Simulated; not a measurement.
# I2CH2La2Au2Ge2, a composed functional: a self-consistent calculation at fixed positions

Program: an electronic-structure code (development build), plane waves with its own PAW datasets. The cell is a stack of two films. It was generated, and needn't be a real material.

## Input

Lengths are in Å, energies in eV and positions fractional. Keys for the starting density, mixing and convergence are left out.

```yaml
crystal:
  lattice:
    - [4.558296, -0.070014, -0.069993]
    - [-2.132324, 4.001052, -0.006742]
    - [-0.243481, -0.150689, 15.319642]
  atoms:
    - { symbol: I, position: [0.335933, 0.456498, 0.1765] }
    - { symbol: I, position: [0.852634, 0.956356, 0.368732] }
    - { symbol: C, position: [0.101741, 0.210254, 0.061759] }
    - { symbol: H, position: [0.873428, 0.204155, 0.058424] }
    - { symbol: H, position: [0.08602, 0.964154, 0.059681] }
    - { symbol: La, position: [0.138018, 0.494459, 0.491799] }
    - { symbol: La, position: [0.146155, 0.490383, 0.760549] }
    - { symbol: Au, position: [0.471732, 0.16019, 0.622279] }
    - { symbol: Au, position: [0.812477, 0.843692, 0.893247] }
    - { symbol: Ge, position: [0.46509, 0.140598, 0.901371] }
    - { symbol: Ge, position: [0.805133, 0.817081, 0.63594] }
kpoints:
  mp_grid: { grid: [5, 5, 2], shift: [0.0, 0.5, 0.5] }
magnetization:
  spin_polarized: false
scf:
  occupations: { method: fermi_dirac }
  lower_state_search: "off"
hamiltonian:
  pseudopotentials: { kind: paw }
  xc: { exchange: { slater: 0.49, rpbe: 0.51 }, correlation: lyp }
basis:
  ecutwfc: 420
```

## Result

- Free energy: -61754.5202 eV per cell, -5614.0473 eV per atom (its zero depends on the PAW datasets)
- Energy extrapolated to zero smearing: -61754.4338 eV per cell
- Valence electrons: 128
- k-points at the start of the run: 25
- Spin: not polarised

Electrons near each atom are the smooth valence density's integral over a sphere (radii in Å: I 1.40, C 1.06, H 0.66, La 1.40, Au 1.40, Ge 1.40). The spheres may overlap, only waves up to 11 Å⁻¹ are summed, and the values aren't ionic charges.

| Atom | Electrons |
|---|---|
| I 1 | 15.16 |
| I 2 | 15.19 |
| C 3 | 4.13 |
| H 4 | 0.94 |
| H 5 | 0.87 |
| La 6 | 8.18 |
| La 7 | 8.13 |
| Au 8 | 17.94 |
| Au 9 | 17.87 |
| Ge 10 | 12.78 |
| Ge 11 | 12.99 |

Long-wave Fourier components of the smooth valence density, as its integral over the cell times exp(-iG·r), in electrons:

| h k l | d, Å | Re | Im |
|---|---|---|---|
| 0 0 1 | 15.312 | -4.78 | 23.5 |
| 0 0 2 | 7.656 | 0.45 | 0.21 |
| 0 0 3 | 5.104 | 1.06 | 25.5 |
| 1 0 0 | 3.988 | -3.58 | 7.36 |
| 0 1 0 | 3.967 | 17.2 | -2.55 |
| 1 -1 0 | 3.916 | 29.0 | 7.76 |
| 1 0 -1 | 3.894 | 6.29 | 2.00 |
| 0 1 -1 | 3.859 | 0.09 | -15.7 |
| 0 0 4 | 3.828 | -49.6 | 19.9 |
| 1 0 1 | 3.825 | -16.1 | -13.0 |
| 0 1 1 | 3.822 | -6.23 | 10.9 |
| 1 -1 -1 | 3.808 | -15.2 | 7.85 |
| 1 -1 1 | 3.779 | 27.4 | -8.83 |
| 1 0 -2 | 3.592 | 22.1 | -10.2 |

This state isn't known to be the ground state.
